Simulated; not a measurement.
# LuBi2O4Br, PBE: a self-consistent calculation at fixed positions

Program: an electronic-structure code (development build), plane waves with its own PAW datasets. The cell is disordered. It was generated, and needn't be a real material.

## Input

Lengths are in Å, energies in eV and positions fractional. Keys for the starting density, mixing and convergence are left out.

```yaml
crystal:
  lattice:
    - [5.460838, -0.51162, -0.458416]
    - [-0.863683, 5.777975, 0.527]
    - [0.278109, -0.439793, 4.78178]
  atoms:
    - { symbol: Lu, position: [0.879865, 0.123801, 0.022298] }
    - { symbol: Bi, position: [0.492796, 0.432245, 0.888799] }
    - { symbol: Bi, position: [0.090671, 0.668809, 0.063932] }
    - { symbol: O, position: [0.288676, 0.027982, 0.804354] }
    - { symbol: O, position: [0.197331, 0.184027, 0.482704] }
    - { symbol: O, position: [0.325154, 0.870346, 0.464544] }
    - { symbol: O, position: [0.483143, 0.820603, 0.805261] }
    - { symbol: Br, position: [0.765327, 0.755318, 0.491123] }
kpoints:
  mp_grid: { grid: [4, 3, 4], shift: [0.5, 0.5, 0.0] }
magnetization:
  spin_polarized: false
scf:
  occupations: { method: fermi_dirac }
  lower_state_search: "off"
hamiltonian:
  pseudopotentials: { kind: paw }
  xc: pbe
basis:
  ecutwfc: 420
```

## Result

- Free energy: -44565.8896 eV per cell, -5570.7362 eV per atom (its zero depends on the PAW datasets)
- Energy extrapolated to zero smearing: -44565.7869 eV per cell
- Valence electrons: 86
- k-points at the start of the run: 24
- Spin: not polarised

Electrons near each atom are the smooth valence density's integral over a sphere (radii in Å: Lu 1.40, Bi 1.40, O 0.95, Br 1.40). The spheres may overlap, only waves up to 11 Å⁻¹ are summed, and the values aren't ionic charges.

| Atom | Electrons |
|---|---|
| Lu 1 | 22.64 |
| Bi 2 | 12.77 |
| Bi 3 | 12.80 |
| O 4 | 5.43 |
| O 5 | 5.33 |
| O 6 | 5.34 |
| O 7 | 5.51 |
| Br 8 | 6.13 |

Long-wave Fourier components of the smooth valence density, as its integral over the cell times exp(-iG·r), in electrons:

| h k l | d, Å | Re | Im |
|---|---|---|---|
| 0 1 0 | 5.686 | 12.6 | -1.33 |
| 1 0 0 | 5.335 | 6.93 | -3.00 |
| 0 0 1 | 4.809 | 27.7 | 7.78 |
| 1 -1 0 | 4.477 | 3.15 | 8.31 |
| 0 1 -1 | 3.697 | -1.71 | -10.0 |
| 0 1 1 | 3.647 | 0.53 | -10.3 |
| 1 0 -1 | 3.608 | 8.21 | 27.4 |
| 1 0 1 | 3.537 | 15.3 | -4.81 |
| 1 1 0 | 3.487 | 17.9 | -3.36 |
| 1 -1 -1 | 3.286 | -7.97 | 7.51 |
| 1 -1 1 | 3.268 | -1.45 | 18.9 |
| 1 1 -1 | 2.852 | 18.4 | 13.6 |
| 0 2 0 | 2.843 | -3.08 | -14.0 |
| 1 -2 0 | 2.812 | -14.8 | 27.4 |

This state isn't known to be the ground state.
